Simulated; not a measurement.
# Se8Ni12S, BLYP: a self-consistent calculation at fixed positions

Program: an electronic-structure code (development build), plane waves with its own PAW datasets. The cell is a crystal's, with a point defect. It was generated, and needn't be a real material.

## Input

Lengths are in Å, energies in eV and positions fractional. Keys for the starting density, mixing and convergence are left out.

```yaml
crystal:
  lattice:
    - [3.062754, 5.346838, 0.266316]
    - [-6.554223, 4.058602, 5.16562]
    - [3.156542, -1.589903, 4.698773]
  atoms:
    - { symbol: Se, position: [0.980861, 0.373503, 0.737874] }
    - { symbol: Se, position: [0.031014, 0.858359, 0.763097] }
    - { symbol: Se, position: [0.480882, 0.361818, 0.250522] }
    - { symbol: Se, position: [0.507788, 0.858219, 0.238062] }
    - { symbol: Se, position: [0.013145, 0.115557, 0.224916] }
    - { symbol: Se, position: [0.975991, 0.638545, 0.230352] }
    - { symbol: Se, position: [0.489949, 0.127662, 0.742259] }
    - { symbol: Se, position: [0.475865, 0.627882, 0.789771] }
    - { symbol: Ni, position: [0.332781, 0.145373, 0.392672], spin: 2.0 }
    - { symbol: Ni, position: [0.395441, 0.628411, 0.397694], spin: 2.0 }
    - { symbol: Ni, position: [0.92623, 0.10621, 0.861703], spin: 2.0 }
    - { symbol: Ni, position: [0.878072, 0.648785, 0.869242], spin: 2.0 }
    - { symbol: Ni, position: [0.368219, 0.390323, 0.58181], spin: 2.0 }
    - { symbol: Ni, position: [0.348511, 0.888453, 0.624289], spin: 2.0 }
    - { symbol: Ni, position: [0.900669, 0.377294, 0.083135], spin: 2.0 }
    - { symbol: Ni, position: [0.886596, 0.882403, 0.056925], spin: 2.0 }
    - { symbol: Ni, position: [0.227329, 0.994193, 0.992449], spin: 2.0 }
    - { symbol: Ni, position: [0.23341, 0.496288, 0.991494], spin: 2.0 }
    - { symbol: Ni, position: [0.701009, 0.98552, 0.451718], spin: 2.0 }
    - { symbol: Ni, position: [0.729384, 0.506347, 0.491892], spin: 2.0 }
    - { symbol: S, position: [0.565386, 0.628994, 0.140961] }
kpoints:
  mp_grid: { grid: [3, 2, 3], shift: [0.0, 0.5, 0.5] }
magnetization:
  spin_polarized: true
scf:
  occupations: { method: gaussian, width: 0.2573 }
hamiltonian:
  pseudopotentials: { kind: paw }
  xc: blyp
total_charge: 1
basis:
  ecutwfc: 420
```

## Result

- Free energy: -114933.6102 eV per cell, -5473.0291 eV per atom (its zero depends on the PAW datasets)
- Energy extrapolated to zero smearing: -114933.3914 eV per cell
- Valence electrons: 349
- k-points at the start of the run: 9
- Spin: collinear, with every site's spin moment under 0.01 μB

Electrons near each atom are the smooth valence density's integral over a sphere (radii in Å: Se 1.40, Ni 1.38, S 1.32). The spheres may overlap, only waves up to 11 Å⁻¹ are summed, and the values aren't ionic charges.

| Atom | Electrons |
|---|---|
| Se 1 | 15.33 |
| Se 2 | 16.16 |
| Se 3 | 15.43 |
| Se 4 | 15.50 |
| Se 5 | 15.50 |
| Se 6 | 15.19 |
| Se 7 | 15.06 |
| Se 8 | 15.41 |
| Ni 9 | 17.70 |
| Ni 10 | 18.50 |
| Ni 11 | 17.73 |
| Ni 12 | 17.86 |
| Ni 13 | 18.04 |
| Ni 14 | 17.94 |
| Ni 15 | 17.81 |
| Ni 16 | 18.52 |
| Ni 17 | 18.25 |
| Ni 18 | 17.84 |
| Ni 19 | 17.77 |
| Ni 20 | 17.67 |
| S 21 | 6.54 |

Long-wave Fourier components of the smooth valence density, as its integral over the cell times exp(-iG·r), in electrons:

| h k l | d, Å | Re | Im |
|---|---|---|---|
| 0 1 0 | 9.252 | -1.37 | 10.9 |
| 1 0 0 | 6.144 | 2.87 | -13.8 |
| 0 0 1 | 5.857 | 11.1 | 2.25 |
| 1 1 0 | 5.256 | -0.86 | -11.1 |
| 0 1 -1 | 5.080 | 7.87 | 6.55 |
| 1 -1 0 | 4.991 | 21.5 | -3.11 |
| 0 1 1 | 4.828 | 1.76 | 14.1 |
| 0 2 0 | 4.626 | 55.0 | 0.05 |
| 1 0 1 | 4.395 | 85.6 | 20.4 |
| 1 0 -1 | 4.099 | 70.5 | -7.56 |
| 1 -1 1 | 3.973 | 14.3 | -7.32 |
| 1 1 1 | 3.967 | 7.41 | 7.66 |
| 1 1 -1 | 3.859 | 5.75 | -8.31 |
| 1 2 0 | 3.800 | 0.68 | 2.20 |

This state isn't known to be the ground state.
